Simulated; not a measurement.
# Cr4Si2O8, revPBE: a self-consistent calculation at fixed positions

Program: an electronic-structure code (development build), plane waves with its own PAW datasets. The cell is a slab in vacuum. It was generated, and needn't be a real material.

## Input

Lengths are in Å, energies in eV and positions fractional. Keys for the starting density, mixing and convergence are left out.

```yaml
crystal:
  lattice:
    - [5.533335, 0.0, 0.0]
    - [2.587474, -4.934632, 0.0]
    - [0.0, 0.0, 14.784481]
  atoms:
    - { symbol: Cr, position: [0.926865, 0.028338, 0.343803] }
    - { symbol: Cr, position: [0.183368, 0.321098, 0.343152] }
    - { symbol: Cr, position: [0.718781, 0.311357, 0.158723] }
    - { symbol: Cr, position: [0.468308, 0.984218, 0.171597] }
    - { symbol: Si, position: [0.585127, 0.663268, 0.347726] }
    - { symbol: Si, position: [0.0707, 0.702066, 0.157877] }
    - { symbol: O, position: [0.539969, 0.949939, 0.286452] }
    - { symbol: O, position: [0.363558, 0.11136, 0.030714] }
    - { symbol: O, position: [0.810168, 0.224219, 0.041543] }
    - { symbol: O, position: [0.638801, 0.422482, 0.290248] }
    - { symbol: O, position: [0.14833, 0.406073, 0.214067] }
    - { symbol: O, position: [0.778595, 0.74969, 0.105651] }
    - { symbol: O, position: [0.351103, 0.621986, 0.094419] }
    - { symbol: O, position: [0.035544, 0.909388, 0.224204] }
kpoints:
  mp_grid: { grid: [4, 4, 1], shift: [0.0, 0.0, 0.0] }
magnetization:
  spin_polarized: false
scf:
  occupations: { method: cold, width: 0.0458 }
  lower_state_search: "off"
hamiltonian:
  pseudopotentials: { kind: paw }
  xc: revpbe
basis:
  ecutwfc: 420
```

## Result

- Free energy: -19335.4952 eV per cell, -1381.1068 eV per atom (its zero depends on the PAW datasets)
- Energy extrapolated to zero smearing: -19335.4923 eV per cell
- Valence electrons: 112
- k-points at the start of the run: 10
- Spin: not polarised

Electrons near each atom are the smooth valence density's integral over a sphere (radii in Å: Cr 1.40, Si 1.40, O 0.95). The spheres may overlap, only waves up to 11 Å⁻¹ are summed, and the values aren't ionic charges.

| Atom | Electrons |
|---|---|
| Cr 1 | 13.20 |
| Cr 2 | 13.07 |
| Cr 3 | 13.48 |
| Cr 4 | 13.94 |
| Si 5 | 5.23 |
| Si 6 | 7.31 |
| O 7 | 5.84 |
| O 8 | 5.22 |
| O 9 | 5.35 |
| O 10 | 5.92 |
| O 11 | 5.75 |
| O 12 | 5.71 |
| O 13 | 5.64 |
| O 14 | 5.99 |

Long-wave Fourier components of the smooth valence density, as its integral over the cell times exp(-iG·r), in electrons:

| h k l | d, Å | Re | Im |
|---|---|---|---|
| 0 0 1 | 14.784 | 19.5 | -85.2 |
| 0 0 2 | 7.392 | -31.4 | -13.3 |
| 0 1 0 | 4.935 | 13.2 | -18.5 |
| 0 0 3 | 4.928 | 6.39 | -5.96 |
| 1 0 0 | 4.901 | -2.37 | 5.56 |
| 1 1 0 | 4.751 | -0.26 | -1.11 |
| 0 1 1 | 4.681 | -11.2 | -9.07 |
| 0 1 -1 | 4.681 | 13.7 | 9.94 |
| 1 0 1 | 4.652 | -8.36 | 6.29 |
| 1 0 -1 | 4.652 | -16.8 | 5.13 |
| 1 1 1 | 4.523 | 0.97 | -0.59 |
| 1 1 -1 | 4.523 | 0.97 | -1.82 |
| 0 1 2 | 4.104 | 3.34 | 4.77 |
| 0 1 -2 | 4.104 | -11.1 | 1.11 |

This state isn't known to be the ground state.
